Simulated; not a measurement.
# N4S3CH6, PBE: a self-consistent calculation at fixed positions

Program: an electronic-structure code (development build), plane waves with its own PAW datasets. The cell is a known structure type with other elements put in, at an estimated volume. It was generated, and needn't be a real material.

## Input

Lengths are in Å, energies in eV and positions fractional. Keys for the starting density, mixing and convergence are left out.

```yaml
crystal:
  lattice:
    - [5.001837, 4.058759, 3.476829]
    - [5.001837, -4.058759, 3.476829]
    - [2.076719, 0.0, -3.476829]
  atoms:
    - { symbol: "N", position: [0.5464, 0.5464, 0.0013] }
    - { symbol: S, position: [0.6512, 0.6512, 0.1753] }
    - { symbol: S, position: [0.6515, 0.3499, 0.9057] }
    - { symbol: S, position: [0.3499, 0.6515, 0.9057] }
    - { symbol: C, position: [0.2, 0.2, 0.4] }
    - { symbol: "N", position: [0.0971, 0.0971, 0.2177] }
    - { symbol: "N", position: [0.4119, 0.1053, 0.484] }
    - { symbol: "N", position: [0.1053, 0.4119, 0.484] }
    - { symbol: H, position: [0.201975, 0.941538, 0.141109] }
    - { symbol: H, position: [0.941538, 0.201975, 0.141109] }
    - { symbol: H, position: [0.471884, 0.183399, 0.687364] }
    - { symbol: H, position: [0.183399, 0.471884, 0.687364] }
    - { symbol: H, position: [0.469116, 0.952683, 0.354599] }
    - { symbol: H, position: [0.952683, 0.469116, 0.354599] }
kpoints:
  mp_grid: { grid: [3, 3, 5], shift: [0.5, 0.5, 0.0] }
magnetization:
  spin_polarized: false
scf:
  occupations: { method: gaussian, width: 0.0671 }
  lower_state_search: "off"
hamiltonian:
  pseudopotentials: { kind: paw }
  xc: pbe
basis:
  ecutwfc: 420
```

## Result

- Free energy: -4579.8119 eV per cell, -327.1294 eV per atom (its zero depends on the PAW datasets)
- Energy extrapolated to zero smearing: -4579.8099 eV per cell
- Valence electrons: 48
- k-points at the start of the run: 16
- Spin: not polarised

Electrons near each atom are the smooth valence density's integral over a sphere (radii in Å: N 1.02, S 1.32, C 1.06, H 0.66). The spheres may overlap, only waves up to 11 Å⁻¹ are summed, and the values aren't ionic charges.

| Atom | Electrons |
|---|---|
| N 1 | 6.58 |
| S 2 | 6.57 |
| S 3 | 6.65 |
| S 4 | 6.65 |
| C 5 | 4.56 |
| N 6 | 5.29 |
| N 7 | 5.23 |
| N 8 | 5.23 |
| H 9 | 0.75 |
| H 10 | 0.75 |
| H 11 | 0.74 |
| H 12 | 0.74 |
| H 13 | 0.75 |
| H 14 | 0.75 |

Long-wave Fourier components of the smooth valence density, as its integral over the cell times exp(-iG·r), in electrons:

| h k l | d, Å | Re | Im |
|---|---|---|---|
| 0 1 0 | 6.750 | -8.09 | -7.22 |
| 1 0 0 | 6.750 | -8.09 | -7.22 |
| 1 1 0 | 6.077 | 0.20 | -13.2 |
| 1 -1 0 | 4.059 | 7.25 | 0.00 |
| 0 0 1 | 4.040 | 1.85 | -6.51 |
| 1 2 0 | 3.625 | -4.23 | 4.98 |
| 2 1 0 | 3.625 | -4.23 | 4.98 |
| 0 1 -1 | 3.527 | -5.47 | 12.8 |
| 1 0 -1 | 3.527 | -5.47 | 12.8 |
| 1 1 -1 | 3.477 | 27.4 | -9.20 |
| 0 1 1 | 3.410 | -7.55 | 3.15 |
| 1 0 1 | 3.410 | -7.55 | 3.15 |
| 0 2 0 | 3.375 | 3.10 | -9.54 |
| 2 0 0 | 3.375 | 3.10 | -9.54 |

This state isn't known to be the ground state.
